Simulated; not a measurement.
# GdN, PBEsol: a self-consistent calculation at fixed positions

Program: an electronic-structure code (development build), plane waves with its own PAW datasets. The cell is a known structure type with other elements put in, at an estimated volume. It was generated, and needn't be a real material.

## Input

Lengths are in Å, energies in eV and positions fractional. Keys for the starting density, mixing and convergence are left out.

```yaml
crystal:
  lattice:
    - [0.0, 2.51800856, 2.51800856]
    - [2.51800856, 0.0, 2.51800856]
    - [2.51800856, 2.51800856, 0.0]
  atoms:
    - { symbol: Gd, position: [0.0, 0.0, 0.0], spin: 7, spin_axis: [1.0, 0.0, 0.0] }
    - { symbol: "N", position: [0.5, 0.5, 0.5] }
kpoints:
  mp_grid: { grid: [6, 6, 6], shift: [0.0, 0.0, 0.0] }
magnetization:
  noncollinear: true
  spin_orbit: false
  spin_spiral: { q: [0.125, 0.0, 0.0] }
scf:
  occupations: { method: fermi_dirac }
hamiltonian:
  pseudopotentials: { kind: paw }
  xc: pbesol
basis:
  ecutwfc: 420
```

## Result

- Free energy: -9609.8025 eV per cell, -4804.9013 eV per atom (its zero depends on the PAW datasets)
- Energy extrapolated to zero smearing: -9609.8005 eV per cell
- Valence electrons: 23
- k-points at the start of the run: 32
- Spin: spinor wavefunctions

Electrons near each atom are the smooth valence density's integral over a sphere (radii in Å: Gd 1.40, N 1.02). The spheres may overlap, only waves up to 11 Å⁻¹ are summed, and the values aren't ionic charges. The spin moments are the program's own, under a smooth weight round each atom that overlaps its neighbours', so an atom can show some of a neighbour's spin and they needn't add up to the total. Each is in the spiral's frame at its atom.

| Atom | Electrons | Spin moment (x, y, z), μB |
|---|---|---|
| Gd 1 | 15.79 | 6.66, 0.00, 0.00 |
| N 2 | 4.74 | 0.03, 0.00, 0.00 |

Long-wave Fourier components of the smooth valence density, as its integral over the cell times exp(-iG·r), in electrons:

| h k l | d, Å | Re | Im |
|---|---|---|---|
| 0 0 1 | 2.908 | 6.76 | 0.00 |
| 0 1 0 | 2.908 | 6.76 | 0.00 |
| 1 0 0 | 2.908 | 6.76 | 0.00 |
| 1 1 1 | 2.908 | 6.76 | 0.00 |
| 0 1 1 | 2.518 | 11.7 | 0.00 |
| 1 0 1 | 2.518 | 11.7 | 0.00 |
| 1 1 0 | 2.518 | 11.7 | 0.00 |
| 0 1 -1 | 1.780 | 6.84 | 0.00 |
| 1 0 -1 | 1.780 | 6.84 | 0.00 |
| 1 1 2 | 1.780 | 6.84 | 0.00 |
| 1 2 1 | 1.780 | 6.84 | 0.00 |
| 1 -1 0 | 1.780 | 6.84 | 0.00 |
| 2 1 1 | 1.780 | 6.84 | 0.00 |
| 0 1 2 | 1.518 | 2.74 | 0.00 |

This state isn't known to be the ground state.
